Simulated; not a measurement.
# YBr6LiCs2, PBE: a self-consistent calculation at fixed positions

Program: an electronic-structure code (development build), plane waves with its own PAW datasets. The cell is a known structure type with other elements put in, at an estimated volume. It was generated, and needn't be a real material.

## Input

Lengths are in Å, energies in eV and positions fractional. Keys for the starting density, mixing and convergence are left out.

```yaml
crystal:
  lattice:
    - [0.0, 5.3993, 5.3993]
    - [5.3993, 0.0, 5.3993]
    - [5.3993, 5.3993, 0.0]
  atoms:
    - { symbol: "Y", position: [0.0, 0.0, 0.0] }
    - { symbol: Br, position: [0.74954, 0.25046, 0.25046] }
    - { symbol: Br, position: [0.25046, 0.74954, 0.25046] }
    - { symbol: Br, position: [0.25046, 0.74954, 0.74954] }
    - { symbol: Br, position: [0.74954, 0.25046, 0.74954] }
    - { symbol: Br, position: [0.25046, 0.25046, 0.74954] }
    - { symbol: Br, position: [0.74954, 0.74954, 0.25046] }
    - { symbol: Li, position: [0.5, 0.5, 0.5] }
    - { symbol: Cs, position: [0.25, 0.25, 0.25] }
    - { symbol: Cs, position: [0.75, 0.75, 0.75] }
kpoints:
  mp_grid: { grid: [3, 3, 3], shift: [0.0, 0.0, 0.0] }
magnetization:
  spin_polarized: false
scf:
  occupations: { method: fermi_dirac }
  lower_state_search: "off"
hamiltonian:
  pseudopotentials: { kind: paw }
  xc: pbe
basis:
  ecutwfc: 420
```

## Result

- Free energy: -32112.1285 eV per cell, -3211.2128 eV per atom (its zero depends on the PAW datasets)
- Energy extrapolated to zero smearing: -32112.1285 eV per cell
- Valence electrons: 74
- k-points at the start of the run: 4
- Spin: not polarised

Electrons near each atom are the smooth valence density's integral over a sphere (radii in Å: Y 1.40, Br 1.40, Li 1.40, Cs 1.40). The spheres may overlap, only waves up to 11 Å⁻¹ are summed, and the values aren't ionic charges.

| Atom | Electrons |
|---|---|
| Y 1 | 8.93 |
| Br 2 | 6.15 |
| Br 3 | 6.15 |
| Br 4 | 6.15 |
| Br 5 | 6.15 |
| Br 6 | 6.15 |
| Br 7 | 6.15 |
| Li 8 | 2.58 |
| Cs 9 | 6.68 |
| Cs 10 | 6.68 |

Long-wave Fourier components of the smooth valence density, as the integral over the cell of the density times exp(-iG·r), in electrons:

| h k l | d, Å | Re | Im |
|---|---|---|---|
| 0 0 1 | 6.235 | 6.23 | 0.00 |
| 0 1 0 | 6.235 | 6.23 | 0.00 |
| 1 0 0 | 6.235 | 6.23 | 0.00 |
| 1 1 1 | 6.235 | 6.23 | 0.00 |
| 0 1 1 | 5.399 | 9.12 | 0.00 |
| 1 0 1 | 5.399 | 9.12 | 0.00 |
| 1 1 0 | 5.399 | 9.12 | 0.00 |
| 0 1 -1 | 3.818 | 9.11 | 0.00 |
| 1 0 -1 | 3.818 | 9.11 | 0.00 |
| 1 1 2 | 3.818 | 9.11 | 0.00 |
| 1 -1 0 | 3.818 | 9.11 | 0.00 |
| 1 2 1 | 3.818 | 9.11 | 0.00 |
| 2 1 1 | 3.818 | 9.11 | 0.00 |
| 0 1 2 | 3.256 | 3.83 | 0.00 |

This state isn't known to be the ground state.
